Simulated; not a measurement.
# PbVO3, a composed functional: a self-consistent calculation at fixed positions

Program: an electronic-structure code (development build), plane waves with its own PAW datasets. The cell matches entry 4004042 of the Crystallography Open Database, at 1.003 times its volume per atom.

## Input

Lengths are in Å, energies in eV and positions fractional. Keys for the starting density, mixing and convergence are left out.

```yaml
crystal:
  lattice:
    - [3.807623, 0.0, 0.0]
    - [0.0, 3.807623, 0.0]
    - [0.0, 0.0, 4.681365]
  atoms:
    - { symbol: Pb, position: [0.0, 0.0, 0.0] }
    - { symbol: V, position: [0.5, 0.5, 0.5668] }
    - { symbol: O, position: [0.5, 0.5, 0.2102] }
    - { symbol: O, position: [0.5, 0.0, 0.6889] }
    - { symbol: O, position: [0.0, 0.5, 0.6889] }
kpoints:
  mp_grid: { grid: [3, 3, 3], shift: [0, 0, 0] }
magnetization:
  spin_polarized: false
scf:
  occupations: { method: fermi_dirac, width: 0.0106 }
hamiltonian:
  pseudopotentials: { kind: paw }
  xc:
    exchange: pbe
    correlation: pbe
    exx: { coeff: 0.11, omega: 0.12 }
basis:
  ecutwfc: 420
```

## Result

The hybrid ran on the mesh above. Its free energy and density were then corrected to a 5×5×4 mesh, by adding the change that a PBE run showed between the two meshes.

- Free energy: -16523.3640 eV per cell, -3304.6728 eV per atom (its zero depends on the PAW datasets)
- Valence electrons: 45
- k-points at the start of the run: 6
- Spin: not polarised

Electrons near each atom are the smooth valence density's integral over a sphere (radii in Å: Pb 1.40, V 1.40, O 0.95). The spheres may overlap, only waves up to 11 Å⁻¹ are summed, and the values aren't ionic charges.

| Atom | Electrons |
|---|---|
| Pb 1 | 11.90 |
| V 2 | 13.40 |
| O 3 | 5.70 |
| O 4 | 5.71 |
| O 5 | 5.71 |

Long-wave Fourier components of the smooth valence density, as its integral over the cell times exp(-iG·r), in electrons:

| h k l | d, Å | Re | Im |
|---|---|---|---|
| 0 0 1 | 4.681 | -1.88 | 8.97 |
| 0 1 0 | 3.808 | -5.29 | 0.00 |
| 1 0 0 | 3.808 | -5.29 | 0.00 |
| 0 1 1 | 2.954 | 13.7 | 0.98 |
| 0 1 -1 | 2.954 | 13.7 | -0.98 |
| 1 0 1 | 2.954 | 13.7 | 0.98 |
| 1 0 -1 | 2.954 | 13.7 | -0.98 |
| 1 1 0 | 2.692 | 9.95 | 0.00 |
| 1 -1 0 | 2.692 | 9.95 | 0.00 |
| 0 0 2 | 2.341 | 1.55 | -12.0 |
| 1 1 1 | 2.334 | 3.03 | -7.69 |
| 1 1 -1 | 2.334 | 3.03 | 7.69 |
| 1 -1 1 | 2.334 | 3.03 | -7.69 |
| 1 -1 -1 | 2.334 | 3.03 | 7.69 |

This state isn't known to be the ground state.
